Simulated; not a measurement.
# ScSe, a composed functional: a self-consistent calculation at fixed positions

Program: an electronic-structure code (development build), plane waves with its own PAW datasets. The cell is a known structure type with other elements put in, at an estimated volume. It was generated, and needn't be a real material.

## Input

Lengths are in Å, energies in eV and positions fractional. Keys for the starting density, mixing and convergence are left out.

```yaml
crystal:
  lattice:
    - [0.0, 2.715204, 2.715204]
    - [2.715204, 0.0, 2.715204]
    - [2.715204, 2.715204, 0.0]
  atoms:
    - { symbol: Sc, position: [0.5, 0.5, 0.5] }
    - { symbol: Se, position: [0.0, 0.0, 0.0] }
kpoints:
  mp_grid: { grid: [4, 4, 4], shift: [0, 0, 0] }
magnetization:
  spin_polarized: false
scf:
  occupations: { method: methfessel_paxton, width: 0.1265 }
hamiltonian:
  pseudopotentials: { kind: paw }
  xc: { exchange: pbe, correlation: pbe, exx: { coeff: 0.445 } }
basis:
  ecutwfc: 420
```

## Result

The hybrid ran on the mesh above. Its free energy and density were then corrected to a 6×6×6 mesh, by adding the change that a PBE run showed between the two meshes.

- Free energy: -7611.6761 eV per cell, -3805.8381 eV per atom (its zero depends on the PAW datasets)
- Valence electrons: 27
- k-points at the start of the run: 8
- Spin: not polarised

Electrons near each atom are the smooth valence density's integral over a sphere (radii in Å: Sc 1.40, Se 1.40). The spheres may overlap, only waves up to 11 Å⁻¹ are summed, and the values aren't ionic charges.

| Atom | Electrons |
|---|---|
| Sc 1 | 9.52 |
| Se 2 | 15.31 |

Long-wave Fourier components of the smooth valence density, as its integral over the cell times exp(-iG·r), in electrons:

| h k l | d, Å | Re | Im |
|---|---|---|---|
| 0 0 1 | 3.135 | 4.78 | 0.00 |
| 0 1 0 | 3.135 | 4.78 | 0.00 |
| 1 0 0 | 3.135 | 4.78 | 0.00 |
| 1 1 1 | 3.135 | 4.78 | 0.00 |
| 0 1 1 | 2.715 | 15.8 | 0.00 |
| 1 0 1 | 2.715 | 15.8 | 0.00 |
| 1 1 0 | 2.715 | 15.8 | 0.00 |
| 1 2 1 | 1.920 | 11.3 | 0.00 |
| 2 1 1 | 1.920 | 11.3 | 0.00 |
| 0 1 -1 | 1.920 | 11.3 | 0.00 |
| 1 0 -1 | 1.920 | 11.3 | 0.00 |
| 1 1 2 | 1.920 | 11.3 | 0.00 |
| 1 -1 0 | 1.920 | 11.3 | 0.00 |
| 0 1 2 | 1.637 | 3.28 | 0.00 |

This state isn't known to be the ground state.
